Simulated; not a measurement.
# Eu2Mn2Sb2F2, r2SCAN: a self-consistent calculation at fixed positions

Program: an electronic-structure code (development build), plane waves with its own PAW datasets. The cell is disordered. It was generated, and needn't be a real material.

## Input

Lengths are in Å, energies in eV and positions fractional. Keys for the starting density, mixing and convergence are left out.

```yaml
crystal:
  lattice:
    - [5.582328, -0.998611, -0.614527]
    - [-0.573435, 4.846036, -0.753546]
    - [-0.358023, 0.799605, 6.293412]
  atoms:
    - { symbol: Eu, position: [0.960413, 0.910202, 0.006653] }
    - { symbol: Eu, position: [0.506773, 0.178331, 0.376829] }
    - { symbol: Mn, position: [0.857277, 0.795079, 0.46146] }
    - { symbol: Mn, position: [0.444883, 0.668691, 0.652563] }
    - { symbol: Sb, position: [0.371505, 0.600179, 0.061439] }
    - { symbol: Sb, position: [0.98301, 0.405982, 0.721705] }
    - { symbol: F, position: [0.850676, 0.418428, 0.158892] }
    - { symbol: F, position: [0.336784, 0.135427, 0.762999] }
kpoints:
  mp_grid: { grid: [4, 4, 3], shift: [0.0, 0.0, 0.0] }
magnetization:
  spin_polarized: false
scf:
  occupations: { method: fermi_dirac }
  lower_state_search: standard
hamiltonian:
  pseudopotentials: { kind: paw }
  xc: r2scan
basis:
  ecutwfc: 500
```

## Result

- Free energy: -39968.1598 eV per cell, -4996.0200 eV per atom (its zero depends on the PAW datasets)
- Energy extrapolated to zero smearing: -39967.9186 eV per cell
- Valence electrons: 108
- k-points at the start of the run: 26
- Spin: not polarised

Electrons near each atom are the smooth valence density's integral over a sphere (radii in Å: Eu 1.40, Mn 1.40, Sb 1.40, F 0.96). The spheres may overlap, only waves up to 11 Å⁻¹ are summed, and the values aren't ionic charges.

| Atom | Electrons |
|---|---|
| Eu 1 | 14.71 |
| Eu 2 | 14.72 |
| Mn 3 | 14.10 |
| Mn 4 | 14.11 |
| Sb 5 | 13.24 |
| Sb 6 | 13.25 |
| F 7 | 6.68 |
| F 8 | 6.65 |

Long-wave Fourier components of the smooth valence density, as its integral over the cell times exp(-iG·r), in electrons:

| h k l | d, Å | Re | Im |
|---|---|---|---|
| 0 0 1 | 6.228 | -3.03 | 6.13 |
| 1 0 0 | 5.386 | -0.44 | 1.86 |
| 0 1 0 | 4.742 | -6.87 | 11.1 |
| 1 0 -1 | 4.540 | 1.24 | -14.9 |
| 1 -1 0 | 4.182 | 6.91 | 0.71 |
| 0 1 -1 | 3.917 | -0.08 | 8.07 |
| 1 0 1 | 3.727 | 22.4 | -5.60 |
| 0 1 1 | 3.644 | -5.01 | -4.84 |
| 1 -1 -1 | 3.621 | 17.4 | 8.69 |
| 1 -1 1 | 3.340 | -11.2 | 6.73 |
| 1 1 0 | 3.152 | 0.62 | 7.28 |
| 0 0 2 | 3.114 | 6.10 | -9.72 |
| 1 1 -1 | 3.020 | 2.59 | 0.38 |
| 1 0 -2 | 2.960 | 13.4 | 8.55 |

This state isn't known to be the ground state.
